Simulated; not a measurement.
# V2Pd2O4, r2SCAN +U: a self-consistent calculation at fixed positions

Program: an electronic-structure code (development build), plane waves with its own PAW datasets. The cell is a known structure type with other elements put in, at an estimated volume. It was generated, and needn't be a real material.

## Input

Lengths are in Å, energies in eV and positions fractional. Keys for the starting density, mixing and convergence are left out.

```yaml
crystal:
  lattice:
    - [2.89356555, -1.67059849, 6.02866813]
    - [-1.44678328, 2.50590226, 0.0]
    - [2.89356555, 1.67059849, -6.02866813]
  atoms:
    - { symbol: V, position: [0.0, 0.0, 0.5], spin: 2.0 }
    - { symbol: V, position: [0.5, 0.0, 0.0], spin: 2.0 }
    - { symbol: Pd, position: [0.0, 0.0, 0.0], spin: 1.0 }
    - { symbol: Pd, position: [0.5, 0.0, 0.5], spin: 1.0 }
    - { symbol: O, position: [0.231, 0.231, 0.8845] }
    - { symbol: O, position: [0.731, 0.231, 0.3845] }
    - { symbol: O, position: [0.269, 0.769, 0.6155] }
    - { symbol: O, position: [0.769, 0.769, 0.1155] }
kpoints:
  mp_grid: { grid: [4, 7, 4], shift: [0.5, 0.0, 0.5] }
magnetization:
  spin_polarized: true
scf:
  occupations: { method: cold, width: 0.0805 }
hamiltonian:
  pseudopotentials: { kind: paw }
  xc: r2scan
  hubbard:
    projectors: all-electron-ortho-atomic
    sites:
      - { species: Pd, l: d, u_eff: 3.9 }
      - { species: V, l: d, u_eff: 2.81 }
      - { species: O, l: p, u_eff: 5.84 }
basis:
  ecutwfc: 500
```

## Result

- Free energy: -22068.9974 eV per cell, -2758.6247 eV per atom (its zero depends on the PAW datasets)
- Energy extrapolated to zero smearing: -22068.9976 eV per cell
- Valence electrons: 86
- k-points at the start of the run: 56 (the crystal's symmetry wasn't imposed)
- Spin: collinear
- Total spin moment of the cell: about 4.6 μB

Electrons near each atom are the smooth valence density's integral over a sphere (radii in Å: V 1.40, Pd 1.40, O 0.95). The spheres may overlap, only waves up to 11 Å⁻¹ are summed, and the values aren't ionic charges. The spin moments are the program's own, from other spheres that don't overlap.

| Atom | Electrons | Spin moment, μB |
|---|---|---|
| V 1 | 13.61 | 1.41 |
| V 2 | 13.61 | 1.41 |
| Pd 3 | 17.24 | 0.46 |
| Pd 4 | 17.24 | 0.46 |
| O 5 | 5.99 | 0.00 |
| O 6 | 5.99 | 0.00 |
| O 7 | 5.99 | 0.00 |
| O 8 | 5.99 | 0.00 |

Long-wave Fourier components of the smooth valence density, as its integral over the cell times exp(-iG·r), in electrons:

| h k l | d, Å | Re | Im |
|---|---|---|---|
| 1 0 -1 | 6.029 | -3.44 | 0.00 |
| 2 0 -2 | 3.014 | 33.7 | 0.00 |
| 1 -1 -1 | 2.482 | 17.2 | 0.00 |
| 1 -1 1 | 2.482 | 17.3 | 0.00 |
| 1 0 1 | 2.482 | 17.3 | 0.00 |
| 0 1 0 | 2.415 | 34.4 | 0.00 |
| 2 -1 0 | 2.415 | 34.4 | 0.00 |
| 0 0 2 | 2.415 | 34.4 | 0.00 |
| 0 1 -2 | 2.192 | 15.9 | 0.00 |
| 2 0 0 | 2.192 | 15.9 | 0.00 |
| 2 -1 -2 | 2.192 | 15.9 | 0.00 |
| 1 1 -1 | 2.060 | -7.67 | 0.00 |
| 3 -1 -1 | 2.060 | -7.64 | 0.00 |
| 1 0 -3 | 2.060 | -7.64 | 0.00 |

This state isn't known to be the ground state.
